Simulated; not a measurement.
# B2Co6Y6, r2SCAN: a self-consistent calculation at fixed positions

Program: an electronic-structure code (development build), plane waves with its own PAW datasets. The cell is a known structure type with other elements put in, then strained and with its atoms displaced. It was generated, and needn't be a real material.

## Input

Lengths are in Å, energies in eV and positions fractional. Keys for the starting density, mixing and convergence are left out.

```yaml
crystal:
  lattice:
    - [3.956366, -0.048842, 0.11832]
    - [2.03843, -4.950034, 0.156781]
    - [-0.375634, 0.251245, -12.966105]
  atoms:
    - { symbol: B, position: [0.002165, 0.978172, 0.004641] }
    - { symbol: B, position: [0.973071, 0.003152, 0.50047] }
    - { symbol: Co, position: [0.64325, 0.648506, 0.755772] }
    - { symbol: Co, position: [0.28961, 0.381654, 0.260288] }
    - { symbol: "Y", position: [0.988221, 0.009284, 0.749276] }
    - { symbol: "Y", position: [0.987613, 0.993719, 0.241414] }
    - { symbol: Co, position: [0.544508, 0.88209, 0.903833] }
    - { symbol: Co, position: [0.431693, 0.176768, 0.415235] }
    - { symbol: Co, position: [0.415197, 0.14926, 0.090869] }
    - { symbol: Co, position: [0.584908, 0.855286, 0.574242] }
    - { symbol: "Y", position: [0.301892, 0.426245, 0.901389] }
    - { symbol: "Y", position: [0.685059, 0.578591, 0.400983] }
    - { symbol: "Y", position: [0.729445, 0.548951, 0.11223] }
    - { symbol: "Y", position: [0.316262, 0.408666, 0.605093] }
kpoints:
  mp_grid: { grid: [5, 4, 2], shift: [0.0, 0.0, 0.0] }
magnetization:
  spin_polarized: false
scf:
  occupations: { method: gaussian, width: 0.0277 }
  lower_state_search: "off"
hamiltonian:
  pseudopotentials: { kind: paw }
  xc: r2scan
basis:
  ecutwfc: 500
```

## Result

- Free energy: -54258.8817 eV per cell, -3875.6344 eV per atom (its zero depends on the PAW datasets)
- Energy extrapolated to zero smearing: -54258.8795 eV per cell
- Valence electrons: 174
- k-points at the start of the run: 22
- Spin: not polarised

Electrons near each atom are the smooth valence density's integral over a sphere (radii in Å: B 1.15, Co 1.39, Y 1.40). The spheres may overlap, only waves up to 11 Å⁻¹ are summed, and the values aren't ionic charges.

| Atom | Electrons |
|---|---|
| B 1 | 2.35 |
| B 2 | 2.39 |
| Co 3 | 16.86 |
| Co 4 | 16.89 |
| Y 5 | 9.02 |
| Y 6 | 8.97 |
| Co 7 | 16.83 |
| Co 8 | 16.84 |
| Co 9 | 16.77 |
| Co 10 | 16.78 |
| Y 11 | 8.90 |
| Y 12 | 8.99 |
| Y 13 | 8.96 |
| Y 14 | 8.97 |

Long-wave Fourier components of the smooth valence density, as its integral over the cell times exp(-iG·r), in electrons:

| h k l | d, Å | Re | Im |
|---|---|---|---|
| 0 0 1 | 12.942 | -1.75 | -0.93 |
| 0 0 2 | 6.471 | -5.71 | 2.94 |
| 0 1 0 | 4.922 | 7.83 | -3.30 |
| 0 1 -1 | 4.660 | 40.4 | -5.19 |
| 0 1 1 | 4.543 | -34.6 | 4.93 |
| 0 0 3 | 4.314 | -8.44 | -0.50 |
| 0 1 -2 | 3.991 | 18.6 | -1.20 |
| 0 1 2 | 3.847 | 17.6 | -4.59 |
| 1 1 0 | 3.696 | -46.2 | 3.14 |
| 1 0 0 | 3.638 | -53.4 | -2.95 |
| 1 1 -1 | 3.620 | -23.8 | -6.58 |
| 1 0 -1 | 3.538 | 24.1 | 2.63 |
| 1 1 1 | 3.491 | 24.1 | -1.73 |
| 1 0 1 | 3.466 | -19.0 | -9.35 |

This state isn't known to be the ground state.
